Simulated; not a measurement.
# VF3, PBE +U: a self-consistent calculation at fixed positions

Program: an electronic-structure code (development build), plane waves with its own PAW datasets. The cell is a known structure type with other elements put in, at an estimated volume. It was generated, and needn't be a real material.

## Input

Lengths are in Å, energies in eV and positions fractional. Keys for the starting density, mixing and convergence are left out.

```yaml
crystal:
  lattice:
    - [3.8340806, 0.0, 0.0]
    - [0.0, 3.8340806, 0.0]
    - [0.0, 0.0, 3.8340806]
  atoms:
    - { symbol: V, position: [0.0, 0.0, 0.0], spin: 2.0 }
    - { symbol: F, position: [0.5, 0.0, 0.0] }
    - { symbol: F, position: [0.0, 0.5, 0.0] }
    - { symbol: F, position: [0.0, 0.0, 0.5] }
kpoints:
  mp_grid: { grid: [5, 5, 5], shift: [0.0, 0.0, 0.0] }
magnetization:
  spin_polarized: true
scf:
  occupations: { method: fermi_dirac }
hamiltonian:
  pseudopotentials: { kind: paw }
  xc: pbe
  hubbard:
    projectors: all-electron-ortho-atomic
    sites: [{ species: V, l: d, u_eff: 3.0 }]
basis:
  ecutwfc: 420
```

## Result

- Free energy: -5338.9315 eV per cell, -1334.7329 eV per atom (its zero depends on the PAW datasets)
- Energy extrapolated to zero smearing: -5338.9313 eV per cell
- Valence electrons: 34
- k-points at the start of the run: 63 (the crystal's symmetry wasn't imposed)
- Spin: collinear
- Total spin moment of the cell: about 2.0 μB

Electrons near each atom are the smooth valence density's integral over a sphere (radii in Å: V 1.40, F 0.96). The spheres may overlap, only waves up to 11 Å⁻¹ are summed, and the values aren't ionic charges. The spin moments are the program's own, from other spheres that don't overlap.

| Atom | Electrons | Spin moment, μB |
|---|---|---|
| V 1 | 13.00 | 1.52 |
| F 2 | 6.78 | 0.02 |
| F 3 | 6.78 | 0.02 |
| F 4 | 6.78 | 0.02 |

Eigenvalues of the Hubbard occupation matrices (spin up; spin down):

- V 1 3d: 0.12 0.19 0.19 0.99 0.99; 0.07 0.07 0.09 0.17 0.17

Long-wave Fourier components of the smooth valence density, as the integral over the cell of the density times exp(-iG·r), in electrons:

| h k l | d, Å | Re | Im |
|---|---|---|---|
| 0 0 1 | 3.834 | 15.4 | 0.00 |
| 0 1 0 | 3.834 | 15.4 | 0.00 |
| 1 0 0 | 3.834 | 15.4 | 0.00 |
| 0 1 1 | 2.711 | 2.46 | 0.00 |
| 0 1 -1 | 2.711 | 2.35 | 0.00 |
| 1 0 1 | 2.711 | 2.46 | 0.00 |
| 1 0 -1 | 2.711 | 2.35 | 0.00 |
| 1 1 0 | 2.711 | 2.46 | 0.00 |
| 1 -1 0 | 2.711 | 2.35 | 0.00 |
| 1 1 1 | 2.214 | -6.81 | 0.00 |
| 1 1 -1 | 2.214 | -6.89 | 0.00 |
| 1 -1 1 | 2.214 | -6.89 | 0.00 |
| 1 -1 -1 | 2.214 | -6.89 | 0.00 |
| 0 0 2 | 1.917 | 16.9 | 0.00 |

This state isn't known to be the ground state.
